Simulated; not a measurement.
# ErAl2Si2, r2SCAN: a self-consistent calculation at fixed positions

Program: an electronic-structure code (development build), plane waves with its own PAW datasets. The cell is a slab in vacuum. It was generated, and needn't be a real material.

## Input

Lengths are in Å, energies in eV and positions fractional. Keys for the starting density, mixing and convergence are left out.

```yaml
crystal:
  lattice:
    - [4.032576, 0.0, 0.0]
    - [-0.00024, 6.967375, 0.0]
    - [0.0, 0.0, 19.52797739]
  atoms:
    - { symbol: Er, position: [0.377149, 0.982623, 0.56472707] }
    - { symbol: Al, position: [0.425958, 0.614883, 0.43527293] }
    - { symbol: Al, position: [0.957999, 0.392678, 0.4906987] }
    - { symbol: Si, position: [0.445174, 0.300117, 0.44544363] }
    - { symbol: Si, position: [0.95697, 0.718821, 0.49143965] }
kpoints:
  mp_grid: { grid: [5, 3, 1], shift: [0.5, 0.5, 0.0] }
magnetization:
  spin_polarized: false
scf:
  occupations: { method: cold, width: 0.0202 }
hamiltonian:
  pseudopotentials: { kind: paw }
  xc: r2scan
efield:
  axis: 3
  dipole_correction: true
basis:
  ecutwfc: 500
```

## Result

- Free energy: -14451.2176 eV per cell, -2890.2435 eV per atom (its zero depends on the PAW datasets)
- Energy extrapolated to zero smearing: -14451.2179 eV per cell
- Valence electrons: 36
- k-points at the start of the run: 8
- Spin: not polarised

Electrons near each atom are the smooth valence density's integral over a sphere (radii in Å: Er 1.40, Al 1.40, Si 1.40). The spheres may overlap, only waves up to 11 Å⁻¹ are summed, and the values aren't ionic charges.

| Atom | Electrons |
|---|---|
| Er 1 | 19.88 |
| Al 2 | 2.33 |
| Al 3 | 2.43 |
| Si 4 | 3.55 |
| Si 5 | 3.51 |

Long-wave Fourier components of the smooth valence density, as its integral over the cell times exp(-iG·r), in electrons:

| h k l | d, Å | Re | Im |
|---|---|---|---|
| 0 0 1 | 19.528 | -33.0 | 5.68 |
| 0 0 2 | 9.764 | 25.1 | -10.2 |
| 0 1 0 | 6.967 | 14.7 | 2.25 |
| 0 1 1 | 6.562 | -14.6 | 6.49 |
| 0 1 -1 | 6.562 | -12.0 | -10.8 |
| 0 0 3 | 6.509 | -14.5 | 12.9 |
| 0 1 2 | 5.671 | 11.6 | -13.5 |
| 0 1 -2 | 5.671 | 7.07 | 17.2 |
| 0 0 4 | 4.882 | 3.77 | -13.2 |
| 0 1 3 | 4.756 | -6.50 | 17.4 |
| 0 1 -3 | 4.756 | -0.95 | -20.2 |
| 1 0 0 | 4.033 | -11.8 | -12.1 |
| 0 1 4 | 3.998 | 0.45 | -17.8 |
| 0 1 -4 | 3.998 | -5.07 | 19.4 |

This state isn't known to be the ground state.
